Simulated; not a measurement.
# Ca2C2O6, Hartree-Fock: a self-consistent calculation at fixed positions

Program: an electronic-structure code (development build), plane waves with its own PAW datasets. The cell is strained, with displaced atoms. It was generated, and needn't be a real material.

## Input

Lengths are in Å, energies in eV and positions fractional. Keys for the starting density, mixing and convergence are left out.

```yaml
crystal:
  lattice:
    - [2.479272, 4.296847, 4.5e-05]
    - [-2.483818, 4.299472, 0.001434]
    - [-9.0e-05, -2.864453, 5.734266]
  atoms:
    - { symbol: Ca, position: [0.986264, 0.040126, 0.027999] }
    - { symbol: Ca, position: [0.459128, 0.513878, 0.487431] }
    - { symbol: C, position: [0.272038, 0.223518, 0.746761] }
    - { symbol: C, position: [0.7307, 0.770815, 0.243246] }
    - { symbol: O, position: [0.530659, 0.988275, 0.752858] }
    - { symbol: O, position: [0.248707, 0.515178, 0.764779] }
    - { symbol: O, position: [0.968157, 0.277546, 0.745294] }
    - { symbol: O, position: [0.493025, 0.012572, 0.254957] }
    - { symbol: O, position: [0.776697, 0.476875, 0.278888] }
    - { symbol: O, position: [0.026626, 0.752164, 0.255838] }
kpoints:
  mp_grid: { grid: [3, 3, 2], shift: [0, 0, 0] }
magnetization:
  spin_polarized: false
scf:
  occupations: { method: gaussian, width: 0.017 }
hamiltonian:
  pseudopotentials: { kind: paw }
  xc: hf
basis:
  ecutwfc: 420
```

## Result

The hybrid ran on the mesh above. Its free energy and density were then corrected to a 4×4×3 mesh, by adding the change that a PBE run showed between the two meshes.

- Free energy: -7453.1586 eV per cell, -745.3159 eV per atom (its zero depends on the PAW datasets)
- Valence electrons: 64
- k-points at the start of the run: 10
- Spin: not polarised

Electrons near each atom are the smooth valence density's integral over a sphere (radii in Å: Ca 1.40, C 1.06, O 0.95). The spheres may overlap, only waves up to 11 Å⁻¹ are summed, and the values aren't ionic charges.

| Atom | Electrons |
|---|---|
| Ca 1 | 8.50 |
| Ca 2 | 8.52 |
| C 3 | 5.52 |
| C 4 | 5.39 |
| O 5 | 6.15 |
| O 6 | 5.99 |
| O 7 | 5.93 |
| O 8 | 6.21 |
| O 9 | 5.91 |
| O 10 | 5.98 |

Long-wave Fourier components of the smooth valence density, as the integral over the cell of the density times exp(-iG·r), in electrons:

| h k l | d, Å | Re | Im |
|---|---|---|---|
| 0 0 1 | 5.735 | -1.01 | -1.82 |
| 0 1 0 | 4.172 | -0.47 | -1.33 |
| 1 1 -1 | 4.170 | 0.42 | 1.12 |
| 1 0 0 | 4.168 | 0.60 | -0.26 |
| 1 1 0 | 3.845 | -0.35 | 0.71 |
| 0 1 -1 | 3.845 | 0.68 | -0.35 |
| 1 0 -1 | 3.844 | 0.78 | 2.43 |
| 0 1 1 | 3.042 | 22.3 | -3.03 |
| 1 1 -2 | 3.040 | 22.7 | 0.46 |
| 1 0 1 | 3.039 | 20.6 | -0.51 |
| 0 0 2 | 2.867 | -19.5 | 1.65 |
| 1 1 1 | 2.687 | -0.36 | -2.01 |
| 1 0 -2 | 2.686 | -0.09 | 1.25 |
| 0 1 -2 | 2.686 | 0.26 | 3.73 |

This state isn't known to be the ground state.
